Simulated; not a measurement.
# LiO2V, HSE06: a self-consistent calculation at fixed positions

Program: an electronic-structure code (development build), plane waves with its own PAW datasets. The cell is a crystal's, with a point defect. It was generated, and needn't be a real material.

## Input

Lengths are in Å, energies in eV and positions fractional. Keys for the starting density, mixing and convergence are left out.

```yaml
crystal:
  lattice:
    - [2.783934, 0.002045, -0.000319]
    - [-1.390196, 2.409286, 0.000226]
    - [-1.39193, 0.802547, 4.834606]
  atoms:
    - { symbol: Li, position: [0.532725, 0.487701, 0.498349] }
    - { symbol: O, position: [0.16274, 0.684978, 0.699817] }
    - { symbol: O, position: [0.795363, 0.241112, 0.312879] }
    - { symbol: V, position: [0.018677, 0.000522, 0.997306] }
kpoints:
  mp_grid: { grid: [5, 5, 2], shift: [0, 0, 0] }
magnetization:
  spin_polarized: false
scf:
  occupations: { method: fermi_dirac }
hamiltonian:
  pseudopotentials: { kind: paw }
  xc: hse06
basis:
  ecutwfc: 420
```

## Result

The hybrid ran on the mesh above. Its free energy and density were then corrected to a 7×7×4 mesh, by adding the change that a PBE run showed between the two meshes.

- Free energy: -4251.4959 eV per cell, -1062.8740 eV per atom (its zero depends on the PAW datasets)
- Valence electrons: 28
- k-points at the start of the run: 26
- Spin: not polarised

Electrons near each atom are the smooth valence density's integral over a sphere (radii in Å: Li 1.40, O 0.95, V 1.40). The spheres may overlap, only waves up to 11 Å⁻¹ are summed, and the values aren't ionic charges.

| Atom | Electrons |
|---|---|
| Li 1 | 5.71 |
| O 2 | 5.71 |
| O 3 | 5.68 |
| V 4 | 12.31 |

Long-wave Fourier components of the smooth valence density, as its integral over the cell times exp(-iG·r), in electrons:

| h k l | d, Å | Re | Im |
|---|---|---|---|
| 0 0 1 | 4.834 | 4.34 | 0.29 |
| 0 0 2 | 2.417 | 2.88 | 0.74 |
| 1 0 0 | 2.380 | 8.04 | -0.05 |
| 0 1 0 | 2.378 | 3.79 | -0.46 |
| 1 -1 -1 | 2.377 | 5.92 | -0.43 |
| 1 0 -1 | 2.289 | 1.07 | -2.47 |
| 0 1 1 | 2.287 | 2.11 | -0.96 |
| 1 -1 0 | 2.286 | 1.15 | -0.52 |
| 1 0 1 | 2.008 | 11.4 | -0.45 |
| 0 1 -1 | 2.007 | 12.9 | 1.59 |
| 1 -1 -2 | 2.007 | 12.5 | -1.41 |
| 1 0 -2 | 1.855 | 5.22 | -0.12 |
| 0 1 2 | 1.854 | 7.84 | 0.64 |
| 1 -1 1 | 1.853 | 6.69 | -0.54 |

A later search on this cell and these settings reached a state 22 meV per atom lower, so the state above isn't the ground state.
